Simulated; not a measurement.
# Pd4Ca4, PBE: a self-consistent calculation at fixed positions

Program: an electronic-structure code (development build), plane waves with its own PAW datasets. The cell is a known structure type with other elements put in, at an estimated volume. It was generated, and needn't be a real material.

## Input

Lengths are in Å, energies in eV and positions fractional. Keys for the starting density, mixing and convergence are left out.

```yaml
crystal:
  lattice:
    - [5.142085, 0.0, 0.0]
    - [0.0, 5.119669, 0.0]
    - [2.430453, 0.0, 5.57942]
  atoms:
    - { symbol: Pd, position: [0.2, 0.8501, 0.1006] }
    - { symbol: Pd, position: [0.3, 0.3501, 0.3994] }
    - { symbol: Pd, position: [0.8, 0.1499, 0.8994] }
    - { symbol: Pd, position: [0.7, 0.6499, 0.6006] }
    - { symbol: Ca, position: [0.197, 0.862, 0.606] }
    - { symbol: Ca, position: [0.303, 0.362, 0.894] }
    - { symbol: Ca, position: [0.803, 0.138, 0.394] }
    - { symbol: Ca, position: [0.697, 0.638, 0.106] }
kpoints:
  mp_grid: { grid: [4, 4, 3], shift: [0.5, 0.0, 0.0] }
magnetization:
  spin_polarized: false
scf:
  occupations: { method: methfessel_paxton, width: 0.0168 }
  lower_state_search: "off"
hamiltonian:
  pseudopotentials: { kind: paw }
  xc: pbe
basis:
  ecutwfc: 420
```

## Result

- Free energy: -35160.8160 eV per cell, -4395.1020 eV per atom (its zero depends on the PAW datasets)
- Energy extrapolated to zero smearing: -35160.8160 eV per cell
- Valence electrons: 112
- k-points at the start of the run: 18
- Spin: not polarised

Electrons near each atom are the smooth valence density's integral over a sphere (radii in Å: Pd 1.40, Ca 1.40). The spheres may overlap, only waves up to 11 Å⁻¹ are summed, and the values aren't ionic charges.

| Atom | Electrons |
|---|---|
| Pd 1 | 17.38 |
| Pd 2 | 17.38 |
| Pd 3 | 17.38 |
| Pd 4 | 17.38 |
| Ca 5 | 8.83 |
| Ca 6 | 8.83 |
| Ca 7 | 8.83 |
| Ca 8 | 8.83 |

Long-wave Fourier components of the smooth valence density, as its integral over the cell times exp(-iG·r), in electrons:

| h k l | d, Å | Re | Im |
|---|---|---|---|
| 1 0 1 | 4.625 | -8.81 | 0.00 |
| 0 1 1 | 3.772 | 12.2 | 0.00 |
| 0 1 -1 | 3.772 | 12.2 | 0.00 |
| 1 1 0 | 3.468 | 14.8 | 0.00 |
| 1 -1 0 | 3.468 | 14.8 | 0.00 |
| 1 1 1 | 3.432 | 21.6 | 0.00 |
| 1 -1 1 | 3.432 | -21.6 | 0.00 |
| 1 0 -1 | 3.050 | 19.1 | 0.00 |
| 0 0 2 | 2.790 | 18.2 | 0.00 |
| 1 1 -1 | 2.620 | 11.1 | 0.00 |
| 1 -1 -1 | 2.620 | -11.1 | 0.00 |
| 1 1 2 | 2.574 | -30.0 | 0.00 |
| 1 -1 2 | 2.574 | -30.0 | 0.00 |
| 0 2 0 | 2.560 | -15.7 | 0.00 |

This state isn't known to be the ground state.
